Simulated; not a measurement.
# Bi2IO4, PBE: a self-consistent calculation at fixed positions

Program: an electronic-structure code (development build), plane waves with its own PAW datasets. The cell is a crystal's, with a point defect. It was generated, and needn't be a real material.

## Input

Lengths are in Å, energies in eV and positions fractional. Keys for the starting density, mixing and convergence are left out.

```yaml
crystal:
  lattice:
    - [3.908053, -0.001251, 0.02648]
    - [-0.001251, 3.943428, 0.066185]
    - [0.064825, 0.162027, 9.793468]
  atoms:
    - { symbol: Bi, position: [0.486811, 0.46792, 0.733363] }
    - { symbol: Bi, position: [0.49124, 0.492405, 0.258902] }
    - { symbol: I, position: [0.989819, 0.017379, 0.513387] }
    - { symbol: O, position: [0.451845, 0.941129, 0.860872] }
    - { symbol: O, position: [0.967273, 0.477608, 0.874206] }
    - { symbol: O, position: [0.466697, 0.902832, 0.160235] }
    - { symbol: O, position: [0.01038, 0.570374, 0.119808] }
kpoints:
  mp_grid: { grid: [5, 5, 2], shift: [0.0, 0.0, 0.5] }
magnetization:
  spin_polarized: false
scf:
  occupations: { method: gaussian, width: 0.0113 }
  lower_state_search: "off"
hamiltonian:
  pseudopotentials: { kind: paw }
  xc: pbe
basis:
  ecutwfc: 420
```

## Result

- Free energy: -34565.0739 eV per cell, -4937.8677 eV per atom (its zero depends on the PAW datasets)
- Energy extrapolated to zero smearing: -34565.0734 eV per cell
- Valence electrons: 71
- k-points at the start of the run: 25
- Spin: not polarised

Electrons near each atom are the smooth valence density's integral over a sphere (radii in Å: Bi 1.40, I 1.40, O 0.95). The spheres may overlap, only waves up to 11 Å⁻¹ are summed, and the values aren't ionic charges.

| Atom | Electrons |
|---|---|
| Bi 1 | 12.58 |
| Bi 2 | 12.96 |
| I 3 | 15.10 |
| O 4 | 5.35 |
| O 5 | 5.30 |
| O 6 | 5.58 |
| O 7 | 5.30 |

Long-wave Fourier components of the smooth valence density, as its integral over the cell times exp(-iG·r), in electrons:

| h k l | d, Å | Re | Im |
|---|---|---|---|
| 0 0 1 | 9.789 | -2.80 | 1.01 |
| 0 0 2 | 4.894 | -11.4 | -2.91 |
| 0 1 0 | 3.942 | -7.75 | 2.33 |
| 1 0 0 | 3.908 | -7.13 | -2.42 |
| 0 1 1 | 3.699 | -7.20 | 6.14 |
| 1 0 1 | 3.646 | -9.20 | -0.04 |
| 0 1 -1 | 3.615 | -15.8 | 4.36 |
| 1 0 -1 | 3.613 | -8.20 | -3.23 |
| 0 0 3 | 3.263 | -21.1 | 4.41 |
| 0 1 2 | 3.121 | 26.5 | -1.01 |
| 1 0 2 | 3.074 | 28.1 | 1.08 |
| 1 0 -2 | 3.034 | 29.2 | 3.60 |
| 0 1 -2 | 3.021 | 20.1 | 0.24 |
| 1 -1 0 | 2.776 | 7.71 | 0.93 |

This state isn't known to be the ground state.
